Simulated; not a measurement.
# AgSm, a composed functional: a self-consistent calculation at fixed positions

Program: an electronic-structure code (development build), plane waves with its own PAW datasets. The cell matches entry 1509544 of the Crystallography Open Database, at 0.980 times its volume per atom.

## Input

Lengths are in Å, energies in eV and positions fractional. Keys for the starting density, mixing and convergence are left out.

```yaml
crystal:
  lattice:
    - [3.64767292, 0.0, 0.0]
    - [0.0, 3.64767292, 0.0]
    - [0.0, 0.0, 3.64767292]
  atoms:
    - { symbol: Ag, position: [0.0, 0.0, 0.0] }
    - { symbol: Sm, position: [0.5, 0.5, 0.5], spin: 5.0 }
kpoints:
  mp_grid: { grid: [3, 3, 3], shift: [0, 0, 0] }
magnetization:
  spin_polarized: true
scf:
  occupations: { method: fermi_dirac, width: 0.1283 }
hamiltonian:
  pseudopotentials: { kind: paw }
  xc:
    exchange: pbe
    correlation: pbe
    exx: { coeff: 0.178, omega: 0.127 }
basis:
  ecutwfc: 420
```

## Result

The hybrid ran on the mesh above. Its free energy and density were then corrected to a 5×5×5 mesh, by adding the change that a PBE run showed between the two meshes.

- Free energy: -15839.2287 eV per cell, -7919.6143 eV per atom (its zero depends on the PAW datasets)
- Valence electrons: 35
- Spin: collinear
- Total spin moment of the cell: about 6.2 μB

Electrons near each atom are the smooth valence density's integral over a sphere (radii in Å: Ag 1.40, Sm 1.40). The spheres may overlap, only waves up to 11 Å⁻¹ are summed, and the values aren't ionic charges. The spin moments are the program's own, from other spheres that don't overlap.

| Atom | Electrons | Spin moment, μB |
|---|---|---|
| Ag 1 | 18.16 | 0.24 |
| Sm 2 | 13.81 | 6.03 |

Long-wave Fourier components of the smooth valence density, as its integral over the cell times exp(-iG·r), in electrons:

| h k l | d, Å | Re | Im |
|---|---|---|---|
| 0 0 1 | 3.648 | 4.01 | 0.00 |
| 0 1 0 | 3.648 | 4.03 | 0.00 |
| 1 0 0 | 3.648 | 4.02 | 0.00 |
| 0 1 1 | 2.579 | 18.6 | 0.00 |
| 0 1 -1 | 2.579 | 18.6 | 0.00 |
| 1 0 1 | 2.579 | 18.7 | 0.00 |
| 1 0 -1 | 2.579 | 18.7 | 0.00 |
| 1 1 0 | 2.579 | 18.6 | 0.00 |
| 1 -1 0 | 2.579 | 18.6 | 0.00 |
| 1 1 1 | 2.106 | 3.09 | 0.00 |
| 1 1 -1 | 2.106 | 3.09 | 0.00 |
| 1 -1 1 | 2.106 | 3.09 | 0.00 |
| 1 -1 -1 | 2.106 | 3.09 | 0.00 |
| 0 0 2 | 1.824 | 11.6 | 0.00 |

A later search on this cell and these settings reached a lower state, so the state above isn't the ground state. An open f shell has many self-consistent states, and a run often ends in a higher one.
